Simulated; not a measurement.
# SrI2, a composed functional: a self-consistent calculation at fixed positions

Program: an electronic-structure code (development build), plane waves with its own PAW datasets. The cell is a known structure type with other elements put in, at an estimated volume. It was generated, and needn't be a real material.

## Input

Lengths are in Å, energies in eV and positions fractional. Keys for the starting density, mixing and convergence are left out.

```yaml
crystal:
  lattice:
    - [2.160926, 3.742831, 0.0]
    - [-2.160926, 3.742831, 0.0]
    - [0.0, 0.0, 7.220917]
  atoms:
    - { symbol: Sr, position: [0.0, 0.0, 0.0] }
    - { symbol: I, position: [0.33333, 0.33334, 0.25] }
    - { symbol: I, position: [0.66667, 0.66666, 0.75] }
kpoints:
  mp_grid: { grid: [3, 3, 2], shift: [0, 0, 0] }
magnetization:
  spin_polarized: false
scf:
  occupations: { method: fermi_dirac }
hamiltonian:
  pseudopotentials: { kind: paw }
  xc: { exchange: pbesol, correlation: pbesol, exx: { coeff: 0.349 } }
basis:
  ecutwfc: 420
```

## Result

The hybrid ran on the mesh above. Its free energy and density were then corrected to a 5×5×3 mesh, by adding the change that a PBEsol run showed between the two meshes.

- Free energy: -18460.0328 eV per cell, -6153.3443 eV per atom (its zero depends on the PAW datasets)
- Valence electrons: 44
- k-points at the start of the run: 6
- Spin: not polarised

Electrons near each atom are the smooth valence density's integral over a sphere (radii in Å: Sr 1.40, I 1.40). The spheres may overlap, only waves up to 11 Å⁻¹ are summed, and the values aren't ionic charges.

| Atom | Electrons |
|---|---|
| Sr 1 | 8.10 |
| I 2 | 15.22 |
| I 3 | 15.22 |

Long-wave Fourier components of the smooth valence density, as the integral over the cell of the density times exp(-iG·r), in electrons:

| h k l | d, Å | Re | Im |
|---|---|---|---|
| 0 0 1 | 7.221 | 8.34 | 0.00 |
| 1 0 0 | 3.743 | -6.21 | 0.00 |
| 0 1 0 | 3.743 | -6.21 | 0.00 |
| 1 1 0 | 3.743 | -6.21 | 0.00 |
| 0 0 2 | 3.611 | -17.8 | 0.00 |
| 0 1 1 | 3.323 | -14.0 | 0.00 |
| 0 1 -1 | 3.323 | 24.2 | 0.00 |
| 1 0 1 | 3.323 | -14.0 | 0.00 |
| 1 0 -1 | 3.323 | 24.2 | 0.00 |
| 1 1 1 | 3.323 | 24.2 | 0.00 |
| 1 1 -1 | 3.323 | -14.0 | 0.00 |
| 1 0 2 | 2.599 | 12.5 | 0.00 |
| 1 0 -2 | 2.599 | 12.8 | 0.00 |
| 0 1 2 | 2.599 | 12.5 | 0.00 |

This state isn't known to be the ground state.
